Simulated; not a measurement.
# Ga4H4Sr2, r2SCAN: a self-consistent calculation at fixed positions

Program: an electronic-structure code (development build), plane waves with its own PAW datasets. The cell is strained, with displaced atoms. It was generated, and needn't be a real material.

## Input

Lengths are in Å, energies in eV and positions fractional. Keys for the starting density, mixing and convergence are left out.

```yaml
crystal:
  lattice:
    - [6.458166, 3.873974, -0.001768]
    - [-2.026893, 3.656033, -0.017585]
    - [0.008459, -0.016835, 4.529095]
  atoms:
    - { symbol: Ga, position: [0.171628, 0.52445, 0.454614] }
    - { symbol: Ga, position: [0.662044, 0.98196, 0.424114] }
    - { symbol: Ga, position: [0.337202, 0.968126, 0.519426] }
    - { symbol: Ga, position: [0.790819, 0.500424, 0.519019] }
    - { symbol: H, position: [0.175358, 0.513505, 0.085429] }
    - { symbol: H, position: [0.654899, 0.007831, 0.057724] }
    - { symbol: H, position: [0.33623, 0.002304, 0.896245] }
    - { symbol: H, position: [0.801883, 0.534673, 0.89393] }
    - { symbol: Sr, position: [0.991524, 0.012398, 0.025777] }
    - { symbol: Sr, position: [0.512153, 0.507477, 0.997956] }
kpoints:
  mp_grid: { grid: [3, 4, 4], shift: [0.0, 0.0, 0.0] }
magnetization:
  spin_polarized: false
scf:
  occupations: { method: gaussian, width: 0.0107 }
  lower_state_search: "off"
hamiltonian:
  pseudopotentials: { kind: paw }
  xc: r2scan
basis:
  ecutwfc: 500
```

## Result

- Free energy: -22338.8091 eV per cell, -2233.8809 eV per atom (its zero depends on the PAW datasets)
- Energy extrapolated to zero smearing: -22338.8090 eV per cell
- Valence electrons: 76
- k-points at the start of the run: 26
- Spin: not polarised

Electrons near each atom are the smooth valence density's integral over a sphere (radii in Å: Ga 1.40, H 0.66, Sr 1.40). The spheres may overlap, only waves up to 11 Å⁻¹ are summed, and the values aren't ionic charges.

| Atom | Electrons |
|---|---|
| Ga 1 | 12.32 |
| Ga 2 | 12.56 |
| Ga 3 | 12.39 |
| Ga 4 | 12.39 |
| H 5 | 0.70 |
| H 6 | 0.71 |
| H 7 | 0.68 |
| H 8 | 0.70 |
| Sr 9 | 8.06 |
| Sr 10 | 8.16 |

Long-wave Fourier components of the smooth valence density, as the integral over the cell of the density times exp(-iG·r), in electrons:

| h k l | d, Å | Re | Im |
|---|---|---|---|
| 1 0 0 | 7.527 | -4.17 | 2.10 |
| 0 0 1 | 4.529 | -25.6 | -6.18 |
| 0 1 0 | 4.178 | -0.18 | 4.95 |
| 1 0 -1 | 3.881 | 1.27 | 0.99 |
| 1 0 1 | 3.880 | 3.74 | 0.19 |
| 2 0 0 | 3.763 | -14.0 | -4.01 |
| 1 1 0 | 3.707 | -5.81 | -2.60 |
| 1 -1 0 | 3.601 | -9.82 | 0.42 |
| 0 1 -1 | 3.084 | 0.24 | -1.78 |
| 0 1 1 | 3.058 | 1.28 | -6.47 |
| 2 0 -1 | 2.895 | 35.8 | 0.61 |
| 2 0 1 | 2.894 | 19.2 | 2.43 |
| 1 1 -1 | 2.879 | 11.6 | 0.21 |
| 1 1 1 | 2.858 | 29.3 | 4.00 |

This state isn't known to be the ground state.
